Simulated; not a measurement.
# TiSbNi, PBE: a self-consistent calculation at fixed positions

Program: an electronic-structure code (development build), plane waves with its own PAW datasets. The cell matches entry 1538125 of the Crystallography Open Database, at 0.993 times its volume per atom.

## Input

Lengths are in Å, energies in eV and positions fractional. Keys for the starting density, mixing and convergence are left out.

```yaml
crystal:
  lattice:
    - [0.0, 2.929565, 2.929565]
    - [2.929565, 0.0, 2.929565]
    - [2.929565, 2.929565, 0.0]
  atoms:
    - { symbol: Ti, position: [0.25, 0.25, 0.25] }
    - { symbol: Sb, position: [0.5, 0.5, 0.5] }
    - { symbol: Ni, position: [0.0, 0.0, 0.0] }
kpoints:
  mp_grid: { grid: [5, 5, 5], shift: [0.0, 0.0, 0.0] }
magnetization:
  spin_polarized: false
scf:
  occupations: { method: fermi_dirac }
  lower_state_search: "off"
hamiltonian:
  pseudopotentials: { kind: paw }
  xc: pbe
basis:
  ecutwfc: 420
```

## Result

- Free energy: -14823.5384 eV per cell, -4941.1795 eV per atom (its zero depends on the PAW datasets)
- Energy extrapolated to zero smearing: -14823.5099 eV per cell
- Valence electrons: 45
- k-points at the start of the run: 10
- Spin: not polarised

Electrons near each atom are the smooth valence density's integral over a sphere (radii in Å: Ti 1.40, Sb 1.40, Ni 1.38). The spheres may overlap, only waves up to 11 Å⁻¹ are summed, and the values aren't ionic charges.

| Atom | Electrons |
|---|---|
| Ti 1 | 11.53 |
| Sb 2 | 13.55 |
| Ni 3 | 17.71 |

Long-wave Fourier components of the smooth valence density, as its integral over the cell times exp(-iG·r), in electrons:

| h k l | d, Å | Re | Im |
|---|---|---|---|
| 0 0 1 | 3.383 | 4.61 | -7.99 |
| 0 1 0 | 3.383 | 4.61 | -7.99 |
| 1 0 0 | 3.383 | 4.61 | -7.99 |
| 1 1 1 | 3.383 | 4.61 | 7.99 |
| 0 1 1 | 2.930 | 15.0 | 0.00 |
| 1 0 1 | 2.930 | 15.0 | 0.00 |
| 1 1 0 | 2.930 | 15.0 | 0.00 |
| 0 1 -1 | 2.071 | 21.9 | 0.00 |
| 1 0 -1 | 2.071 | 21.9 | 0.00 |
| 1 1 2 | 2.071 | 21.9 | 0.00 |
| 1 -1 0 | 2.071 | 21.9 | 0.00 |
| 1 2 1 | 2.071 | 21.9 | 0.00 |
| 2 1 1 | 2.071 | 21.9 | 0.00 |
| 0 1 2 | 1.767 | 4.40 | 4.00 |

This state isn't known to be the ground state.
